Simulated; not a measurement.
# C4NH9, PBE: a self-consistent calculation at fixed positions

Program: an electronic-structure code (development build), plane waves with its own PAW datasets. The system is an isolated atom, molecule or cluster in a periodic box.

## Input

Lengths are in Å, energies in eV and positions fractional. Keys for the starting density, mixing and convergence are left out.

```yaml
crystal:
  lattice:
    - [14.175514, 0.0, 0.0]
    - [0.0, 12.891133, 0.0]
    - [0.0, 0.0, 13.911654]
  atoms:
    - { symbol: C, position: [0.491968742, 0.53782031, 0.42416309] }
    - { symbol: C, position: [0.400207855, 0.547894245, 0.495886384] }
    - { symbol: C, position: [0.539052876, 0.443874507, 0.444859828] }
    - { symbol: "N", position: [0.592154429, 0.43490882, 0.522161062] }
    - { symbol: C, position: [0.588188968, 0.511752075, 0.598238402] }
    - { symbol: H, position: [0.454195322, 0.535663566, 0.355491051] }
    - { symbol: H, position: [0.528263224, 0.616366647, 0.426362018] }
    - { symbol: H, position: [0.348874016, 0.595941274, 0.459231756] }
    - { symbol: H, position: [0.381115327, 0.470265671, 0.509062025] }
    - { symbol: H, position: [0.422311538, 0.573791727, 0.563314648] }
    - { symbol: H, position: [0.543674549, 0.383633353, 0.385561833] }
    - { symbol: H, position: [0.532647362, 0.505973308, 0.644508949] }
    - { symbol: H, position: [0.651125984, 0.506323151, 0.636627357] }
    - { symbol: H, position: [0.594439535, 0.594175679, 0.57250473] }
kpoints:
  mp_grid: { grid: [1, 1, 1], shift: [0.0, 0.0, 0.0] }
magnetization:
  spin_polarized: false
scf:
  occupations: { method: gaussian, width: 0.0587 }
  lower_state_search: "off"
hamiltonian:
  pseudopotentials: { kind: paw }
  xc: pbe
basis:
  ecutwfc: 420
```

## Result

- Free energy: -1530.7397 eV per cell, -109.3385 eV per atom (its zero depends on the PAW datasets)
- Energy extrapolated to zero smearing: -1530.7397 eV per cell
- Valence electrons: 30
- k-points at the start of the run: 1
- Spin: not polarised

Electrons near each atom are the smooth valence density's integral over a sphere (radii in Å: C 1.06, N 1.02, H 0.66). The spheres may overlap, only waves up to 11 Å⁻¹ are summed, and the values aren't ionic charges.

| Atom | Electrons |
|---|---|
| C 1 | 4.65 |
| C 2 | 4.60 |
| C 3 | 4.80 |
| N 4 | 5.33 |
| C 5 | 4.82 |
| H 6 | 0.88 |
| H 7 | 0.81 |
| H 8 | 0.88 |
| H 9 | 0.93 |
| H 10 | 0.94 |
| H 11 | 0.82 |
| H 12 | 0.97 |
| H 13 | 0.95 |
| H 14 | 0.84 |

Long-wave Fourier components of the smooth valence density, as its integral over the cell times exp(-iG·r), in electrons:

| h k l | d, Å | Re | Im |
|---|---|---|---|
| 1 0 0 | 14.175 | -25.6 | 3.09 |
| 0 0 1 | 13.912 | -26.3 | 0.05 |
| 0 1 0 | 12.891 | -27.3 | 0.58 |
| 1 0 1 | 9.929 | 20.1 | -1.67 |
| 1 0 -1 | 9.929 | 24.6 | -2.89 |
| 1 1 0 | 9.537 | 25.5 | -3.18 |
| 1 -1 0 | 9.537 | 20.9 | -2.42 |
| 0 1 1 | 9.456 | 23.7 | -0.69 |
| 0 1 -1 | 9.456 | 24.0 | -0.07 |
| 1 1 1 | 7.866 | -20.2 | 1.57 |
| 1 1 -1 | 7.866 | -24.8 | 2.95 |
| 1 -1 1 | 7.866 | -16.0 | 1.84 |
| 1 -1 -1 | 7.866 | -20.1 | 1.81 |
| 2 0 0 | 7.088 | 14.9 | -5.34 |

This state isn't known to be the ground state.
